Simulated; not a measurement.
# EuAg4Sb2, PBE: a self-consistent calculation at fixed positions

Program: an electronic-structure code (development build), plane waves with its own PAW datasets. The cell is strained, with displaced atoms. It was generated, and needn't be a real material.

## Input

Lengths are in Å, energies in eV and positions fractional. Keys for the starting density, mixing and convergence are left out.

```yaml
crystal:
  lattice:
    - [2.585247, 4.35413, -0.140456]
    - [-2.27586, 4.175505, -0.08733]
    - [-0.195681, -3.072324, 8.24087]
  atoms:
    - { symbol: Eu, position: [0.996634, 0.993425, 0.001624] }
    - { symbol: Ag, position: [0.158136, 0.112815, 0.407475] }
    - { symbol: Ag, position: [0.853815, 0.918878, 0.590486] }
    - { symbol: Ag, position: [0.421067, 0.448182, 0.30014] }
    - { symbol: Ag, position: [0.599529, 0.566073, 0.705854] }
    - { symbol: Sb, position: [0.212599, 0.25912, 0.816345] }
    - { symbol: Sb, position: [0.727179, 0.746223, 0.206998] }
kpoints:
  mp_grid: { grid: [4, 5, 3], shift: [0.0, 0.5, 0.5] }
magnetization:
  spin_polarized: true
scf:
  occupations: { method: fermi_dirac }
hamiltonian:
  pseudopotentials: { kind: paw }
  xc: pbe
basis:
  ecutwfc: 420
```

## Result

- Free energy: -52099.0594 eV per cell, -7442.7228 eV per atom (its zero depends on the PAW datasets)
- Energy extrapolated to zero smearing: -52099.0083 eV per cell
- Valence electrons: 123
- k-points at the start of the run: 31
- Spin: collinear
- Total spin moment of the cell: about 6.8 μB

Electrons near each atom are the smooth valence density's integral over a sphere (radii in Å: Eu 1.40, Ag 1.40, Sb 1.40). The spheres may overlap, only waves up to 11 Å⁻¹ are summed, and the values aren't ionic charges. The spin moments are the program's own, from other spheres that don't overlap.

| Atom | Electrons | Spin moment, μB |
|---|---|---|
| Eu 1 | 14.81 | 6.70 |
| Ag 2 | 17.93 | 0.00 |
| Ag 3 | 17.96 | 0.00 |
| Ag 4 | 18.00 | 0.00 |
| Ag 5 | 18.05 | 0.00 |
| Sb 6 | 13.17 | -0.02 |
| Sb 7 | 13.09 | -0.02 |

Long-wave Fourier components of the smooth valence density, as its integral over the cell times exp(-iG·r), in electrons:

| h k l | d, Å | Re | Im |
|---|---|---|---|
| 0 0 1 | 8.155 | -15.7 | -0.82 |
| 1 0 0 | 4.251 | 5.13 | 1.43 |
| 1 1 -1 | 4.227 | -7.49 | -0.72 |
| 1 0 -1 | 4.158 | 14.1 | -5.98 |
| 0 0 2 | 4.077 | -17.4 | 3.35 |
| 0 1 0 | 4.026 | 7.62 | -0.71 |
| 1 1 0 | 3.951 | 8.33 | -4.93 |
| 0 1 -1 | 3.889 | -1.50 | 0.16 |
| 1 1 -2 | 3.582 | -0.90 | 9.73 |
| 1 0 1 | 3.473 | -3.25 | 3.71 |
| 0 1 1 | 3.384 | -0.62 | 1.38 |
| 1 0 -2 | 3.326 | -4.53 | -3.44 |
| 0 1 -2 | 3.152 | 9.13 | -0.36 |
| 1 1 1 | 3.127 | 5.03 | -0.24 |

This state isn't known to be the ground state.
